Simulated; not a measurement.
# Ag2Mg2Sb2, r2SCAN: a self-consistent calculation at fixed positions

Program: an electronic-structure code (development build), plane waves with its own PAW datasets. The cell is strained, with displaced atoms. It was generated, and needn't be a real material.

## Input

Lengths are in Å, energies in eV and positions fractional. Keys for the starting density, mixing and convergence are left out.

```yaml
crystal:
  lattice:
    - [-3.307133, 6.660597, 3.329484]
    - [3.347746, 0.005397, 3.359304]
    - [3.362188, 3.362348, -0.009045]
  atoms:
    - { symbol: Ag, position: [0.121695, 0.396262, 0.248098] }
    - { symbol: Ag, position: [0.651257, 0.849018, 0.217486] }
    - { symbol: Mg, position: [0.26794, 0.754611, 0.471391] }
    - { symbol: Mg, position: [0.737598, 0.250619, 0.556516] }
    - { symbol: Sb, position: [0.017421, 0.018972, 0.940838] }
    - { symbol: Sb, position: [0.502816, 0.486227, 0.952118] }
kpoints:
  mp_grid: { grid: [3, 5, 5], shift: [0.5, 0.5, 0.5] }
magnetization:
  spin_polarized: false
scf:
  occupations: { method: gaussian, width: 0.0628 }
  lower_state_search: "off"
hamiltonian:
  pseudopotentials: { kind: paw }
  xc: r2scan
basis:
  ecutwfc: 500
```

## Result

- Free energy: -32060.0443 eV per cell, -5343.3407 eV per atom (its zero depends on the PAW datasets)
- Energy extrapolated to zero smearing: -32060.0432 eV per cell
- Valence electrons: 88
- k-points at the start of the run: 38
- Spin: not polarised

Electrons near each atom are the smooth valence density's integral over a sphere (radii in Å: Ag 1.40, Mg 1.40, Sb 1.40). The spheres may overlap, only waves up to 11 Å⁻¹ are summed, and the values aren't ionic charges.

| Atom | Electrons |
|---|---|
| Ag 1 | 18.15 |
| Ag 2 | 18.17 |
| Mg 3 | 8.69 |
| Mg 4 | 8.82 |
| Sb 5 | 13.12 |
| Sb 6 | 13.11 |

Long-wave Fourier components of the smooth valence density, as the integral over the cell of the density times exp(-iG·r), in electrons:

| h k l | d, Å | Re | Im |
|---|---|---|---|
| 1 0 0 | 7.684 | 0.67 | 0.94 |
| 1 0 1 | 4.054 | -2.74 | 0.15 |
| 0 1 0 | 4.051 | -3.06 | 0.84 |
| 0 1 1 | 4.046 | 8.92 | 3.91 |
| 0 0 1 | 3.887 | 8.47 | -20.7 |
| 1 1 1 | 3.873 | 3.82 | 36.3 |
| 1 -1 0 | 3.865 | 8.32 | 27.4 |
| 2 0 0 | 3.842 | 1.67 | -30.7 |
| 1 1 0 | 3.356 | 6.58 | -0.47 |
| 2 0 1 | 3.345 | 6.36 | 3.16 |
| 1 -1 -1 | 3.345 | 6.48 | -1.01 |
| 1 0 -1 | 3.080 | 1.71 | 3.02 |
| 2 1 1 | 3.070 | 0.67 | -3.88 |
| 2 -1 0 | 3.059 | -2.38 | 6.99 |

This state isn't known to be the ground state.
